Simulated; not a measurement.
# SnAgSc, PBE +U: a self-consistent calculation at fixed positions

Program: an electronic-structure code (development build), plane waves with its own PAW datasets. The cell is a known structure type with other elements put in, at an estimated volume. It was generated, and needn't be a real material.

## Input

Lengths are in Å, energies in eV and positions fractional. Keys for the starting density, mixing and convergence are left out.

```yaml
crystal:
  lattice:
    - [0.0, 3.251938, 3.251938]
    - [3.251938, 0.0, 3.251938]
    - [3.251938, 3.251938, 0.0]
  atoms:
    - { symbol: Sn, position: [0.0, 0.0, 0.0] }
    - { symbol: Ag, position: [0.75, 0.75, 0.75] }
    - { symbol: Sc, position: [0.5, 0.5, 0.5] }
kpoints:
  mp_grid: { grid: [5, 5, 5], shift: [0.0, 0.0, 0.0] }
magnetization:
  spin_polarized: false
scf:
  occupations: { method: fermi_dirac }
  lower_state_search: "off"
hamiltonian:
  pseudopotentials: { kind: paw }
  xc: pbe
  hubbard:
    projectors: all-electron-ortho-atomic
    sites: [{ species: Sc, l: d, u_eff: 5.71 }]
basis:
  ecutwfc: 420
```

## Result

- Free energy: -15747.9049 eV per cell, -5249.3016 eV per atom (its zero depends on the PAW datasets)
- Energy extrapolated to zero smearing: -15747.8985 eV per cell
- Valence electrons: 44
- k-points at the start of the run: 10
- Spin: not polarised

Electrons near each atom are the smooth valence density's integral over a sphere (radii in Å: Sn 1.40, Ag 1.40, Sc 1.40). The spheres may overlap, only waves up to 11 Å⁻¹ are summed, and the values aren't ionic charges.

| Atom | Electrons |
|---|---|
| Sn 1 | 12.40 |
| Ag 2 | 18.34 |
| Sc 3 | 9.27 |

Eigenvalues of the Hubbard occupation matrices (for one spin):

- Sc 3 3d: 0.12 0.12 0.12 0.19 0.19

Long-wave Fourier components of the smooth valence density, as the integral over the cell of the density times exp(-iG·r), in electrons:

| h k l | d, Å | Re | Im |
|---|---|---|---|
| 0 0 1 | 3.755 | 2.45 | 14.5 |
| 0 1 0 | 3.755 | 2.45 | 14.5 |
| 1 0 0 | 3.755 | 2.45 | 14.5 |
| 1 1 1 | 3.755 | 2.45 | -14.5 |
| 0 1 1 | 3.252 | 1.98 | 0.00 |
| 1 0 1 | 3.252 | 1.98 | 0.00 |
| 1 1 0 | 3.252 | 1.98 | 0.00 |
| 0 1 -1 | 2.300 | 20.8 | 0.00 |
| 1 0 -1 | 2.300 | 20.8 | 0.00 |
| 1 1 2 | 2.300 | 20.8 | 0.00 |
| 1 -1 0 | 2.300 | 20.8 | 0.00 |
| 1 2 1 | 2.300 | 20.8 | 0.00 |
| 2 1 1 | 2.300 | 20.8 | 0.00 |
| 0 1 2 | 1.961 | 1.08 | -8.00 |

This state isn't known to be the ground state.
